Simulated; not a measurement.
# O8Ta2In2, PBEsol: a self-consistent calculation at fixed positions

Program: an electronic-structure code (development build), plane waves with its own PAW datasets. The cell matches entry 4329321 of the Crystallography Open Database, at 1.025 times its volume per atom.

## Input

Lengths are in Å, energies in eV and positions fractional. Keys for the starting density, mixing and convergence are left out.

```yaml
crystal:
  lattice:
    - [4.870412, 0.0, 0.0]
    - [0.0, 5.823148, 0.0]
    - [-0.129326, 0.0, 5.198417]
  atoms:
    - { symbol: O, position: [0.23977, 0.11908, 0.59863] }
    - { symbol: O, position: [0.76023, 0.11908, 0.90137] }
    - { symbol: O, position: [0.76023, 0.88092, 0.40137] }
    - { symbol: O, position: [0.23977, 0.88092, 0.09863] }
    - { symbol: O, position: [0.28482, 0.39701, 0.06319] }
    - { symbol: O, position: [0.71518, 0.39701, 0.43681] }
    - { symbol: O, position: [0.71518, 0.60299, 0.93681] }
    - { symbol: O, position: [0.28482, 0.60299, 0.56319] }
    - { symbol: Ta, position: [0.5, 0.67397, 0.25] }
    - { symbol: Ta, position: [0.5, 0.32603, 0.75] }
    - { symbol: In, position: [0.0, 0.17845, 0.25] }
    - { symbol: In, position: [0.0, 0.82155, 0.75] }
kpoints:
  mp_grid: { grid: [4, 3, 4], shift: [0.0, 0.0, 0.0] }
magnetization:
  spin_polarized: false
scf:
  occupations: { method: gaussian, width: 0.1999 }
  lower_state_search: "off"
hamiltonian:
  pseudopotentials: { kind: paw }
  xc: pbesol
basis:
  ecutwfc: 420
```

## Result

- Free energy: -35159.0095 eV per cell, -2929.9175 eV per atom (its zero depends on the PAW datasets)
- Energy extrapolated to zero smearing: -35159.0095 eV per cell
- Valence electrons: 100
- k-points at the start of the run: 20
- Spin: not polarised

Electrons near each atom are the smooth valence density's integral over a sphere (radii in Å: O 0.95, Ta 1.40, In 1.40). The spheres may overlap, only waves up to 11 Å⁻¹ are summed, and the values aren't ionic charges.

| Atom | Electrons |
|---|---|
| O 1 | 5.74 |
| O 2 | 5.74 |
| O 3 | 5.74 |
| O 4 | 5.74 |
| O 5 | 5.75 |
| O 6 | 5.75 |
| O 7 | 5.75 |
| O 8 | 5.75 |
| Ta 9 | 11.84 |
| Ta 10 | 11.84 |
| In 11 | 11.58 |
| In 12 | 11.58 |

Long-wave Fourier components of the smooth valence density, as its integral over the cell times exp(-iG·r), in electrons:

| h k l | d, Å | Re | Im |
|---|---|---|---|
| 0 1 0 | 5.823 | -1.56 | 0.00 |
| 1 0 0 | 4.869 | -2.10 | 0.00 |
| 0 1 1 | 3.878 | 1.62 | 0.00 |
| 0 1 -1 | 3.878 | -1.62 | 0.00 |
| 1 1 0 | 3.735 | 19.2 | 0.00 |
| 1 -1 0 | 3.735 | 19.2 | 0.00 |
| 1 1 -1 | 3.061 | 24.1 | 0.00 |
| 1 -1 -1 | 3.061 | -24.1 | 0.00 |
| 1 1 1 | 3.006 | -23.3 | 0.00 |
| 1 -1 1 | 3.006 | 23.3 | 0.00 |
| 0 2 0 | 2.912 | -10.2 | 0.00 |
| 0 0 2 | 2.599 | -7.33 | 0.00 |
| 0 2 1 | 2.540 | -3.61 | 0.00 |
| 0 2 -1 | 2.540 | 3.61 | 0.00 |

This state isn't known to be the ground state.
